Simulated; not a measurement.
# SnCoS4Cu2, HSE06: a self-consistent calculation at fixed positions

Program: an electronic-structure code (development build), plane waves with its own PAW datasets. The cell is strained, with displaced atoms. It was generated, and needn't be a real material.

## Input

Lengths are in Å, energies in eV and positions fractional. Keys for the starting density, mixing and convergence are left out.

```yaml
crystal:
  lattice:
    - [0.028542, 5.484978, -0.043806]
    - [5.605412, 0.028542, 0.068982]
    - [2.748009, 2.800557, -5.503097]
  atoms:
    - { symbol: Sn, position: [0.488146, 0.50734, 0.002845] }
    - { symbol: Co, position: [0.000198, 0.967895, 0.983363] }
    - { symbol: S, position: [0.358584, 0.364265, 0.773113] }
    - { symbol: S, position: [0.620924, 0.09028, 0.261205] }
    - { symbol: S, position: [0.895785, 0.907626, 0.748079] }
    - { symbol: S, position: [0.088584, 0.593826, 0.314805] }
    - { symbol: Cu, position: [0.739697, 0.266658, 0.485576] }
    - { symbol: Cu, position: [0.222675, 0.756423, 0.475187] }
kpoints:
  mp_grid: { grid: [2, 2, 2], shift: [0, 0, 0] }
magnetization:
  spin_polarized: false
scf:
  occupations: { method: fermi_dirac, width: 0.0112 }
hamiltonian:
  pseudopotentials: { kind: paw }
  xc: hse06
basis:
  ecutwfc: 420
```

## Result

The hybrid ran on the mesh above. Its free energy and density were then corrected to a 4×4×3 mesh, by adding the change that a PBE run showed between the two meshes.

- Free energy: -28011.5311 eV per cell, -3501.4414 eV per atom (its zero depends on the PAW datasets)
- Valence electrons: 93
- k-points at the start of the run: 8
- Spin: not polarised

Electrons near each atom are the smooth valence density's integral over a sphere (radii in Å: Sn 1.40, Co 1.39, S 1.32, Cu 1.40). The spheres may overlap, only waves up to 11 Å⁻¹ are summed, and the values aren't ionic charges.

| Atom | Electrons |
|---|---|
| Sn 1 | 12.20 |
| Co 2 | 16.53 |
| S 3 | 5.37 |
| S 4 | 5.30 |
| S 5 | 5.50 |
| S 6 | 5.62 |
| Cu 7 | 18.59 |
| Cu 8 | 18.84 |

Long-wave Fourier components of the smooth valence density, as its integral over the cell times exp(-iG·r), in electrons:

| h k l | d, Å | Re | Im |
|---|---|---|---|
| 0 0 1 | 5.514 | -9.40 | -2.56 |
| 0 1 0 | 5.047 | 3.40 | 2.68 |
| 0 1 1 | 4.946 | 7.10 | 4.40 |
| 1 0 1 | 4.942 | 0.96 | 0.93 |
| 1 0 0 | 4.879 | 7.13 | -0.59 |
| 1 1 1 | 3.941 | -8.42 | 0.74 |
| 1 -1 0 | 3.899 | -8.25 | -6.65 |
| 1 -1 1 | 3.228 | 51.9 | 20.4 |
| 1 1 0 | 3.215 | 49.7 | 15.4 |
| 1 1 2 | 3.197 | 46.6 | 2.45 |
| 1 -1 -1 | 3.141 | 51.9 | -11.7 |
| 0 1 -1 | 3.109 | 4.31 | 0.31 |
| 1 0 2 | 3.076 | 8.70 | 4.02 |
| 0 1 2 | 3.039 | -0.77 | 4.19 |

This state isn't known to be the ground state.
